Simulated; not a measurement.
# Zr2Pd6Si6, PBE: a self-consistent calculation at fixed positions

Program: an electronic-structure code (development build), plane waves with its own PAW datasets. The cell is strained, with displaced atoms. It was generated, and needn't be a real material.

## Input

Lengths are in Å, energies in eV and positions fractional. Keys for the starting density, mixing and convergence are left out.

```yaml
crystal:
  lattice:
    - [3.844158, 0.019929, -0.118271]
    - [1.881436, -7.618448, -0.082444]
    - [0.218352, -0.0211, -6.739268]
  atoms:
    - { symbol: Zr, position: [0.053988, 0.975027, 0.765704] }
    - { symbol: Zr, position: [0.965482, 0.005096, 0.226401] }
    - { symbol: Pd, position: [0.148649, 0.642876, 0.441293] }
    - { symbol: Pd, position: [0.748675, 0.361941, 0.974278] }
    - { symbol: Pd, position: [0.818599, 0.345211, 0.529048] }
    - { symbol: Pd, position: [0.152031, 0.612616, 0.050791] }
    - { symbol: Pd, position: [0.621826, 0.68685, 0.765359] }
    - { symbol: Pd, position: [0.333176, 0.338195, 0.221755] }
    - { symbol: Si, position: [0.409814, 0.180783, 0.976967] }
    - { symbol: Si, position: [0.562643, 0.884847, 0.452989] }
    - { symbol: Si, position: [0.597104, 0.868238, 0.016568] }
    - { symbol: Si, position: [0.462158, 0.13778, 0.501246] }
    - { symbol: Si, position: [0.264549, 0.465987, 0.751815] }
    - { symbol: Si, position: [0.768599, 0.517279, 0.205799] }
kpoints:
  mp_grid: { grid: [5, 3, 3], shift: [0.5, 0.0, 0.0] }
magnetization:
  spin_polarized: false
scf:
  occupations: { method: fermi_dirac }
  lower_state_search: "off"
hamiltonian:
  pseudopotentials: { kind: paw }
  xc: pbe
basis:
  ecutwfc: 420
```

## Result

- Free energy: -54021.0773 eV per cell, -3858.6484 eV per atom (its zero depends on the PAW datasets)
- Energy extrapolated to zero smearing: -54021.0189 eV per cell
- Valence electrons: 156
- k-points at the start of the run: 23
- Spin: not polarised

Electrons near each atom are the smooth valence density's integral over a sphere (radii in Å: Zr 1.40, Pd 1.40, Si 1.40). The spheres may overlap, only waves up to 11 Å⁻¹ are summed, and the values aren't ionic charges.

| Atom | Electrons |
|---|---|
| Zr 1 | 10.18 |
| Zr 2 | 10.39 |
| Pd 3 | 17.47 |
| Pd 4 | 18.34 |
| Pd 5 | 17.53 |
| Pd 6 | 18.11 |
| Pd 7 | 17.72 |
| Pd 8 | 18.38 |
| Si 9 | 4.59 |
| Si 10 | 4.03 |
| Si 11 | 4.06 |
| Si 12 | 4.09 |
| Si 13 | 3.81 |
| Si 14 | 5.11 |

Long-wave Fourier components of the smooth valence density, as its integral over the cell times exp(-iG·r), in electrons:

| h k l | d, Å | Re | Im |
|---|---|---|---|
| 0 1 0 | 7.628 | -35.7 | -1.29 |
| 0 0 1 | 6.729 | 8.26 | -5.87 |
| 0 1 1 | 5.063 | -19.7 | 3.60 |
| 0 1 -1 | 5.030 | 10.5 | -6.91 |
| 0 2 0 | 3.814 | -6.85 | 4.50 |
| 1 0 0 | 3.732 | 12.8 | 1.06 |
| 1 1 0 | 3.713 | 18.3 | 6.66 |
| 0 0 2 | 3.365 | 8.98 | -1.98 |
| 1 0 1 | 3.349 | -29.0 | -7.15 |
| 1 1 1 | 3.341 | 34.8 | 6.90 |
| 0 2 1 | 3.328 | 11.2 | -2.58 |
| 0 2 -1 | 3.309 | 1.13 | 6.58 |
| 1 0 -1 | 3.184 | 17.8 | 6.90 |
| 1 1 -1 | 3.168 | -31.6 | 0.76 |

This state isn't known to be the ground state.
